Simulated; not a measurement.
# Y2P2O8, r2SCAN: a self-consistent calculation at fixed positions

Program: an electronic-structure code (development build), plane waves with its own PAW datasets. The cell matches entry 1011143 of the Crystallography Open Database, at 1.038 times its volume per atom.

## Input

Lengths are in Å, energies in eV and positions fractional. Keys for the starting density, mixing and convergence are left out.

```yaml
crystal:
  lattice:
    - [-3.47391448, 3.47391448, 3.12561178]
    - [3.47391448, -3.47391448, 3.12561178]
    - [3.47391448, 3.47391448, -3.12561178]
  atoms:
    - { symbol: "Y", position: [0.0, 0.0, 0.0] }
    - { symbol: "Y", position: [0.75, 0.25, 0.5] }
    - { symbol: P, position: [0.5, 0.5, 0.0] }
    - { symbol: P, position: [0.25, 0.75, 0.5] }
    - { symbol: O, position: [0.481, 0.304, 0.177] }
    - { symbol: O, position: [0.054, 0.377, 0.323] }
    - { symbol: O, position: [0.127, 0.304, 0.823] }
    - { symbol: O, position: [0.054, 0.731, 0.677] }
    - { symbol: O, position: [0.269, 0.946, 0.323] }
    - { symbol: O, position: [0.696, 0.519, 0.823] }
    - { symbol: O, position: [0.623, 0.946, 0.677] }
    - { symbol: O, position: [0.696, 0.873, 0.177] }
kpoints:
  mp_grid: { grid: [4, 4, 4], shift: [0.5, 0.5, 0.5] }
magnetization:
  spin_polarized: false
scf:
  occupations: { method: fermi_dirac }
  lower_state_search: "off"
hamiltonian:
  pseudopotentials: { kind: paw }
  xc: r2scan
basis:
  ecutwfc: 500
```

## Result

- Free energy: -13799.2252 eV per cell, -1149.9354 eV per atom (its zero depends on the PAW datasets)
- Energy extrapolated to zero smearing: -13799.2252 eV per cell
- Valence electrons: 80
- k-points at the start of the run: 11
- Spin: not polarised

Electrons near each atom are the smooth valence density's integral over a sphere (radii in Å: Y 1.40, P 1.39, O 0.95). The spheres may overlap, only waves up to 11 Å⁻¹ are summed, and the values aren't ionic charges.

| Atom | Electrons |
|---|---|
| Y 1 | 9.10 |
| Y 2 | 9.10 |
| P 3 | 6.41 |
| P 4 | 6.41 |
| O 5 | 5.77 |
| O 6 | 5.77 |
| O 7 | 5.77 |
| O 8 | 5.77 |
| O 9 | 5.77 |
| O 10 | 5.77 |
| O 11 | 5.77 |
| O 12 | 5.77 |

Long-wave Fourier components of the smooth valence density, as its integral over the cell times exp(-iG·r), in electrons:

| h k l | d, Å | Re | Im |
|---|---|---|---|
| 0 1 0 | 4.647 | 5.22 | -5.22 |
| 0 1 -1 | 4.647 | 5.22 | 5.22 |
| 1 0 0 | 4.647 | 5.22 | 5.22 |
| 1 0 -1 | 4.647 | 5.22 | -5.22 |
| 1 -1 1 | 3.474 | 23.6 | 0.00 |
| 1 -1 -1 | 3.474 | 23.6 | 0.00 |
| 0 1 1 | 2.782 | -4.32 | -4.32 |
| 0 1 -2 | 2.782 | -4.32 | 4.32 |
| 1 0 1 | 2.782 | -4.32 | 4.32 |
| 1 0 -2 | 2.782 | -4.32 | -4.32 |
| 1 -2 0 | 2.782 | -4.32 | 4.32 |
| 1 -2 1 | 2.782 | -4.32 | -4.32 |
| 2 -1 0 | 2.782 | -4.32 | 4.32 |
| 2 -1 -1 | 2.782 | -4.32 | -4.32 |

This state isn't known to be the ground state.
